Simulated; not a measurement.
# CuZr2Sb3, HSE06: a self-consistent calculation at fixed positions

Program: an electronic-structure code (development build), plane waves with its own PAW datasets. The cell is strained, with displaced atoms. It was generated, and needn't be a real material.

## Input

Lengths are in Å, energies in eV and positions fractional. Keys for the starting density, mixing and convergence are left out.

```yaml
crystal:
  lattice:
    - [3.97521, -0.0048, 0.014426]
    - [-0.0048, 3.873934, 0.040477]
    - [0.03184, 0.089339, 8.305289]
  atoms:
    - { symbol: Cu, position: [0.978603, 0.938838, 0.009564], spin: 1.0 }
    - { symbol: Zr, position: [0.020999, 0.464711, 0.73805], spin: 0.0 }
    - { symbol: Zr, position: [0.498029, 0.020803, 0.252904], spin: 0.0 }
    - { symbol: Sb, position: [0.490382, 0.518869, 0.001584], spin: 0.0 }
    - { symbol: Sb, position: [3.5e-05, 0.476787, 0.391899], spin: 0.0 }
    - { symbol: Sb, position: [0.531632, 0.013674, 0.602743], spin: 0.0 }
kpoints:
  mp_grid: { grid: [3, 3, 1], shift: [0, 0, 0] }
magnetization:
  spin_polarized: true
scf:
  occupations: { method: fermi_dirac }
hamiltonian:
  pseudopotentials: { kind: paw }
  xc: hse06
basis:
  ecutwfc: 420
```

## Result

The hybrid ran on the mesh above. Its free energy and density were then corrected to a 5×5×2 mesh, by adding the change that a PBE run showed between the two meshes.

- Free energy: -34465.3309 eV per cell, -5744.2218 eV per atom (its zero depends on the PAW datasets)
- Valence electrons: 88
- k-points at the start of the run: 5
- Spin: collinear
- Total spin moment of the cell: about 0.5 μB

Electrons near each atom are the smooth valence density's integral over a sphere (radii in Å: Cu 1.40, Zr 1.40, Sb 1.40). The spheres may overlap, only waves up to 11 Å⁻¹ are summed, and the values aren't ionic charges. The spin moments are the program's own, from other spheres that don't overlap.

| Atom | Electrons | Spin moment, μB |
|---|---|---|
| Cu 1 | 18.63 | 0.06 |
| Zr 2 | 9.99 | 0.07 |
| Zr 3 | 10.05 | 0.08 |
| Sb 4 | 13.39 | 0.03 |
| Sb 5 | 13.28 | 0.01 |
| Sb 6 | 13.27 | 0.01 |

Long-wave Fourier components of the smooth valence density, as its integral over the cell times exp(-iG·r), in electrons:

| h k l | d, Å | Re | Im |
|---|---|---|---|
| 0 0 1 | 8.304 | 9.24 | -1.64 |
| 0 0 2 | 4.152 | 16.9 | -2.94 |
| 1 0 0 | 3.975 | 5.26 | 2.54 |
| 0 1 0 | 3.873 | 4.45 | 2.17 |
| 1 0 1 | 3.596 | 4.72 | 0.79 |
| 1 0 -1 | 3.575 | 5.22 | -0.85 |
| 0 1 1 | 3.539 | 5.12 | 6.86 |
| 0 1 -1 | 3.482 | 4.01 | 11.0 |
| 1 0 2 | 2.882 | 6.93 | 16.5 |
| 0 1 2 | 2.863 | 6.11 | -9.00 |
| 1 0 -2 | 2.861 | 3.42 | -11.2 |
| 0 1 -2 | 2.803 | 4.16 | 24.2 |
| 1 -1 0 | 2.778 | -4.90 | 1.21 |
| 1 1 0 | 2.771 | -6.21 | 7.82 |

This state isn't known to be the ground state.
